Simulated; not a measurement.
# PrPd, r2SCAN: a self-consistent calculation at fixed positions

Program: an electronic-structure code (development build), plane waves with its own PAW datasets. The system is an isolated atom, molecule or cluster in a periodic box.

## Input

Lengths are in Å, energies in eV and positions fractional. Keys for the starting density, mixing and convergence are left out.

```yaml
crystal:
  lattice:
    - [10.974007, 0.0, 0.0]
    - [0.0, 12.696429, 0.0]
    - [0.0, 0.0, 14.088719]
  atoms:
    - { symbol: Pr, position: [0.142398, 0.034211, 0.401793] }
    - { symbol: Pd, position: [0.349597, 0.119639, 0.240094] }
kpoints:
  mp_grid: { grid: [1, 1, 1], shift: [0.0, 0.0, 0.0] }
magnetization:
  spin_polarized: false
scf:
  occupations: { method: fermi_dirac, width: 0.0117 }
  lower_state_search: standard
hamiltonian:
  pseudopotentials: { kind: paw }
  xc: r2scan
basis:
  ecutwfc: 500
```

## Result

- Free energy: -13926.1179 eV per cell, -6963.0589 eV per atom (its zero depends on the PAW datasets)
- Energy extrapolated to zero smearing: -13926.1048 eV per cell
- Valence electrons: 31
- k-points at the start of the run: 1
- Spin: not polarised

Electrons near each atom are the smooth valence density's integral over a sphere (radii in Å: Pr 1.40, Pd 1.40). The spheres may overlap, only waves up to 11 Å⁻¹ are summed, and the values aren't ionic charges.

| Atom | Electrons |
|---|---|
| Pr 1 | 10.32 |
| Pd 2 | 17.00 |

Long-wave Fourier components of the smooth valence density, as its integral over the cell times exp(-iG·r), in electrons:

| h k l | d, Å | Re | Im |
|---|---|---|---|
| 0 0 1 | 14.089 | -8.77 | -24.9 |
| 0 1 0 | 12.696 | 24.7 | -14.7 |
| 1 0 0 | 10.974 | -3.00 | -23.5 |
| 0 1 1 | 9.432 | -21.6 | -17.8 |
| 0 1 -1 | 9.432 | 4.96 | 20.5 |
| 1 0 1 | 8.658 | -25.3 | 12.2 |
| 1 0 -1 | 8.658 | 12.9 | 0.25 |
| 1 1 0 | 8.303 | -12.0 | -13.3 |
| 1 -1 0 | 8.303 | 10.8 | -24.0 |
| 1 1 1 | 7.153 | -13.6 | 21.2 |
| 1 1 -1 | 7.153 | 4.11 | -6.29 |
| 1 -1 1 | 7.153 | -27.0 | -2.45 |
| 1 -1 -1 | 7.153 | 13.9 | 11.4 |
| 0 0 2 | 7.044 | -13.2 | 7.98 |

A later search on this cell and these settings reached a state 9.0 meV per atom lower, so the state above isn't the ground state.
